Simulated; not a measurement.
# Tm2C4, PBE +U: a self-consistent calculation at fixed positions

Program: an electronic-structure code (development build), plane waves with its own PAW datasets. The cell is a known structure type with other elements put in, at an estimated volume. It was generated, and needn't be a real material.

## Input

Lengths are in Å, energies in eV and positions fractional. Keys for the starting density, mixing and convergence are left out.

```yaml
crystal:
  lattice:
    - [3.5569358, 3.5569358, 0.0]
    - [5.33540419, 1.77846839, -3.00180669]
    - [1.77846839, 5.33540419, -3.00180669]
  atoms:
    - { symbol: Tm, position: [0.0, 0.0, 0.0], spin: 1.4 }
    - { symbol: Tm, position: [0.5, 0.5, 0.5], spin: -1.4 }
    - { symbol: C, position: [0.2914, 0.1043, 0.1043] }
    - { symbol: C, position: [0.7914, 0.6043, 0.6043] }
    - { symbol: C, position: [0.2086, 0.3957, 0.3957] }
    - { symbol: C, position: [0.7086, 0.8957, 0.8957] }
  symmetry: { detect: false, time_reversal: true }
kpoints:
  mp_grid: { grid: [7, 5, 5], shift: [0.5, 0.0, 0.0] }
magnetization:
  spin_polarized: true
scf:
  occupations: { method: fermi_dirac }
hamiltonian:
  pseudopotentials: { kind: paw }
  xc: pbe
  hubbard:
    projectors: all-electron-ortho-atomic
    sites: [{ species: Tm, l: f, u_eff: 4.56 }]
basis:
  ecutwfc: 420
```

## Result

- Free energy: -26825.7651 eV per cell, -4470.9608 eV per atom (its zero depends on the PAW datasets)
- Energy extrapolated to zero smearing: -26825.7086 eV per cell
- Valence electrons: 62
- k-points at the start of the run: 88
- Spin: collinear
- Total spin moment of the cell: about 0.0 μB

Electrons near each atom are the smooth valence density's integral over a sphere (radii in Å: Tm 1.40, C 1.06). The spheres may overlap, only waves up to 11 Å⁻¹ are summed, and the values aren't ionic charges. The spin moments are the program's own, from other spheres that don't overlap.

| Atom | Electrons | Spin moment, μB |
|---|---|---|
| Tm 1 | 20.98 | 1.62 |
| Tm 2 | 20.97 | -1.63 |
| C 3 | 4.38 | 0.00 |
| C 4 | 4.38 | 0.00 |
| C 5 | 4.38 | 0.00 |
| C 6 | 4.38 | 0.00 |

Long-wave Fourier components of the smooth valence density, as its integral over the cell times exp(-iG·r), in electrons:

| h k l | d, Å | Re | Im |
|---|---|---|---|
| 1 2 1 | 3.060 | 24.1 | 0.00 |
| 1 1 2 | 3.060 | 24.1 | 0.00 |
| 1 0 1 | 3.060 | 24.1 | 0.00 |
| 1 1 0 | 3.060 | 24.1 | 0.00 |
| 0 1 1 | 3.002 | 33.4 | 0.00 |
| 0 1 -1 | 2.515 | 36.0 | 0.00 |
| 2 2 2 | 2.515 | 35.9 | 0.00 |
| 2 3 3 | 1.928 | 23.4 | 0.00 |
| 0 2 0 | 1.928 | 23.4 | 0.00 |
| 0 0 2 | 1.928 | 23.5 | 0.00 |
| 2 1 1 | 1.928 | 23.4 | 0.00 |
| 2 1 3 | 1.778 | 24.1 | 0.00 |
| 2 3 1 | 1.778 | 24.1 | 0.00 |
| 1 3 2 | 1.744 | 20.9 | 0.00 |

This state isn't known to be the ground state. An open f shell has many self-consistent states, and a run often ends in a higher one.
